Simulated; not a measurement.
# Zr2O8Mg2, r2SCAN: a self-consistent calculation at fixed positions

Program: an electronic-structure code (development build), plane waves with its own PAW datasets. The cell is a known structure type with other elements put in, at an estimated volume. It was generated, and needn't be a real material.

## Input

Lengths are in Å, energies in eV and positions fractional. Keys for the starting density, mixing and convergence are left out.

```yaml
crystal:
  lattice:
    - [-3.15908, 3.195419, 3.354827]
    - [3.15908, -3.195419, 3.354827]
    - [3.15908, 3.195419, -3.354827]
  atoms:
    - { symbol: Zr, position: [0.2722, 0.25, 0.0222] }
    - { symbol: Zr, position: [0.7278, 0.75, 0.9778] }
    - { symbol: O, position: [0.272, 0.545, 0.317] }
    - { symbol: O, position: [0.728, 0.455, 0.683] }
    - { symbol: O, position: [0.728, 0.045, 0.273] }
    - { symbol: O, position: [0.272, 0.955, 0.727] }
    - { symbol: O, position: [0.188, 0.988, 0.2] }
    - { symbol: O, position: [0.288, 0.488, 0.8] }
    - { symbol: O, position: [0.812, 0.012, 0.8] }
    - { symbol: O, position: [0.712, 0.512, 0.2] }
    - { symbol: Mg, position: [0.5, 0.0, 0.5] }
    - { symbol: Mg, position: [0.0, 0.5, 0.5] }
kpoints:
  mp_grid: { grid: [4, 4, 4], shift: [0.5, 0.5, 0.5] }
magnetization:
  spin_polarized: false
scf:
  occupations: { method: fermi_dirac }
  lower_state_search: "off"
hamiltonian:
  pseudopotentials: { kind: paw }
  xc: r2scan
total_charge: 1
basis:
  ecutwfc: 500
```

## Result

- Free energy: -16803.1090 eV per cell, -1400.2591 eV per atom (its zero depends on the PAW datasets)
- Energy extrapolated to zero smearing: -16802.8454 eV per cell
- Valence electrons: 91
- k-points at the start of the run: 17
- Spin: not polarised

Electrons near each atom are the smooth valence density's integral over a sphere (radii in Å: Zr 1.40, O 0.95, Mg 1.40). The spheres may overlap, only waves up to 11 Å⁻¹ are summed, and the values aren't ionic charges.

| Atom | Electrons |
|---|---|
| Zr 1 | 10.86 |
| Zr 2 | 10.86 |
| O 3 | 5.64 |
| O 4 | 5.64 |
| O 5 | 5.64 |
| O 6 | 5.64 |
| O 7 | 5.65 |
| O 8 | 5.65 |
| O 9 | 5.65 |
| O 10 | 5.65 |
| Mg 11 | 9.81 |
| Mg 12 | 9.81 |

Long-wave Fourier components of the smooth valence density, as its integral over the cell times exp(-iG·r), in electrons:

| h k l | d, Å | Re | Im |
|---|---|---|---|
| 0 1 -1 | 4.628 | 3.70 | 0.00 |
| 1 0 0 | 4.628 | -3.70 | 0.00 |
| 0 0 1 | 4.493 | 0.62 | 0.00 |
| 1 -1 0 | 4.493 | 0.62 | 0.00 |
| 1 1 -1 | 3.355 | 1.70 | 0.00 |
| 1 -1 1 | 3.195 | 29.4 | 0.00 |
| 1 -1 -1 | 3.159 | 29.7 | 0.00 |
| 0 2 -1 | 2.688 | -14.1 | 0.00 |
| 1 1 0 | 2.688 | -14.1 | 0.00 |
| 1 1 -2 | 2.688 | -14.1 | 0.00 |
| 2 0 -1 | 2.688 | -14.1 | 0.00 |
| 0 1 -2 | 2.624 | 0.86 | 0.00 |
| 1 0 1 | 2.624 | -0.86 | 0.00 |
| 1 -2 1 | 2.624 | 0.86 | 0.00 |

This state isn't known to be the ground state.
